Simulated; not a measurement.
# LiRhF6, PBE: a self-consistent calculation at fixed positions

Program: an electronic-structure code (development build), plane waves with its own PAW datasets. The cell is strained, with displaced atoms. It was generated, and needn't be a real material.

## Input

Lengths are in Å, energies in eV and positions fractional. Keys for the starting density, mixing and convergence are left out.

```yaml
crystal:
  lattice:
    - [2.592999, 4.516499, 0.07532]
    - [-2.390489, 4.399579, 0.1025]
    - [-0.091973, -2.879599, 4.287422]
  atoms:
    - { symbol: Li, position: [0.48441, 0.48574, 0.48827] }
    - { symbol: Rh, position: [0.004389, 0.990649, 0.981036] }
    - { symbol: F, position: [0.239736, 0.912746, 0.779104] }
    - { symbol: F, position: [0.64139, 0.253217, 0.78213] }
    - { symbol: F, position: [0.8853, 0.643875, 0.761796] }
    - { symbol: F, position: [0.770642, 0.096518, 0.232445] }
    - { symbol: F, position: [0.321964, 0.78872, 0.257156] }
    - { symbol: F, position: [0.105873, 0.364827, 0.237302] }
kpoints:
  mp_grid: { grid: [4, 5, 4], shift: [0.5, 0.0, 0.0] }
magnetization:
  spin_polarized: false
scf:
  occupations: { method: fermi_dirac }
  lower_state_search: "off"
hamiltonian:
  pseudopotentials: { kind: paw }
  xc: pbe
basis:
  ecutwfc: 420
```

## Result

- Free energy: -11454.6933 eV per cell, -1431.8367 eV per atom (its zero depends on the PAW datasets)
- Energy extrapolated to zero smearing: -11454.5380 eV per cell
- Valence electrons: 62
- k-points at the start of the run: 40
- Spin: not polarised

Electrons near each atom are the smooth valence density's integral over a sphere (radii in Å: Li 1.40, Rh 1.40, F 0.96). The spheres may overlap, only waves up to 11 Å⁻¹ are summed, and the values aren't ionic charges.

| Atom | Electrons |
|---|---|
| Li 1 | 3.32 |
| Rh 2 | 18.14 |
| F 3 | 6.75 |
| F 4 | 6.77 |
| F 5 | 6.71 |
| F 6 | 6.69 |
| F 7 | 6.77 |
| F 8 | 6.69 |

Long-wave Fourier components of the smooth valence density, as the integral over the cell of the density times exp(-iG·r), in electrons:

| h k l | d, Å | Re | Im |
|---|---|---|---|
| 0 0 1 | 4.344 | 14.4 | 1.09 |
| 1 0 0 | 4.210 | 14.8 | -1.06 |
| 1 1 -1 | 4.160 | 11.8 | -0.22 |
| 0 1 0 | 4.088 | 14.2 | 0.22 |
| 1 1 0 | 3.749 | 18.9 | 0.17 |
| 1 0 -1 | 3.650 | 19.5 | 0.75 |
| 0 1 -1 | 3.518 | 18.1 | -0.75 |
| 1 0 1 | 2.638 | 6.23 | 0.35 |
| 0 1 1 | 2.627 | 8.06 | -0.12 |
| 2 1 -1 | 2.603 | -0.29 | 0.15 |
| 1 1 -2 | 2.578 | 5.78 | -3.49 |
| 1 2 -1 | 2.499 | -5.55 | 0.60 |
| 1 -1 0 | 2.490 | -2.49 | -2.84 |
| 1 1 1 | 2.291 | 6.66 | 0.72 |

This state isn't known to be the ground state.
